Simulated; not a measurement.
# Eu2O2I2, a composed functional: a self-consistent calculation at fixed positions

Program: an electronic-structure code (development build), plane waves with its own PAW datasets. The cell is a known structure type with other elements put in, at an estimated volume. It was generated, and needn't be a real material.

## Input

Lengths are in Å, energies in eV and positions fractional. Keys for the starting density, mixing and convergence are left out.

```yaml
crystal:
  lattice:
    - [4.14245281, 0.0, 0.0]
    - [0.0, 4.14245281, 0.0]
    - [0.0, 0.0, 9.39687039]
  atoms:
    - { symbol: Eu, position: [0.0, 0.5, 0.13] }
    - { symbol: Eu, position: [0.5, 0.0, 0.87] }
    - { symbol: O, position: [0.0, 0.0, 0.0] }
    - { symbol: O, position: [0.5, 0.5, 0.0] }
    - { symbol: I, position: [0.0, 0.5, 0.67] }
    - { symbol: I, position: [0.5, 0.0, 0.33] }
kpoints:
  mp_grid: { grid: [4, 4, 2], shift: [0.5, 0.5, 0.0] }
magnetization:
  spin_polarized: false
scf:
  occupations: { method: fermi_dirac }
  lower_state_search: standard
hamiltonian:
  pseudopotentials: { kind: paw }
  xc: { exchange: r2scan, correlation: pbesol }
basis:
  ecutwfc: 500
```

## Result

- Free energy: -33795.4523 eV per cell, -5632.5754 eV per atom (its zero depends on the PAW datasets)
- Energy extrapolated to zero smearing: -33795.4515 eV per cell
- Valence electrons: 80
- k-points at the start of the run: 16 (the crystal's symmetry wasn't imposed)
- Spin: not polarised

Electrons near each atom are the smooth valence density's integral over a sphere (radii in Å: Eu 1.40, O 0.95, I 1.40). The spheres may overlap, only waves up to 11 Å⁻¹ are summed, and the values aren't ionic charges.

| Atom | Electrons |
|---|---|
| Eu 1 | 14.53 |
| Eu 2 | 14.53 |
| O 3 | 5.69 |
| O 4 | 5.69 |
| I 5 | 15.13 |
| I 6 | 15.13 |

Long-wave Fourier components of the smooth valence density, as its integral over the cell times exp(-iG·r), in electrons:

| h k l | d, Å | Re | Im |
|---|---|---|---|
| 0 0 1 | 9.397 | 17.8 | 0.00 |
| 0 0 2 | 4.698 | -4.94 | 0.00 |
| 0 1 1 | 3.791 | 0.00 | -4.72 |
| 0 1 -1 | 3.791 | 0.00 | 4.73 |
| 1 0 1 | 3.791 | 0.00 | 4.72 |
| 1 0 -1 | 3.791 | 0.00 | -4.72 |
| 0 0 3 | 3.132 | 15.1 | 0.00 |
| 0 1 2 | 3.107 | 0.00 | 37.2 |
| 0 1 -2 | 3.107 | 0.00 | -37.2 |
| 1 0 2 | 3.107 | 0.01 | -37.2 |
| 1 0 -2 | 3.107 | -0.01 | 37.2 |
| 1 1 0 | 2.929 | -29.3 | 0.00 |
| 1 -1 0 | 2.929 | -29.3 | 0.00 |
| 1 1 1 | 2.796 | 5.62 | -0.01 |

This state isn't known to be the ground state.
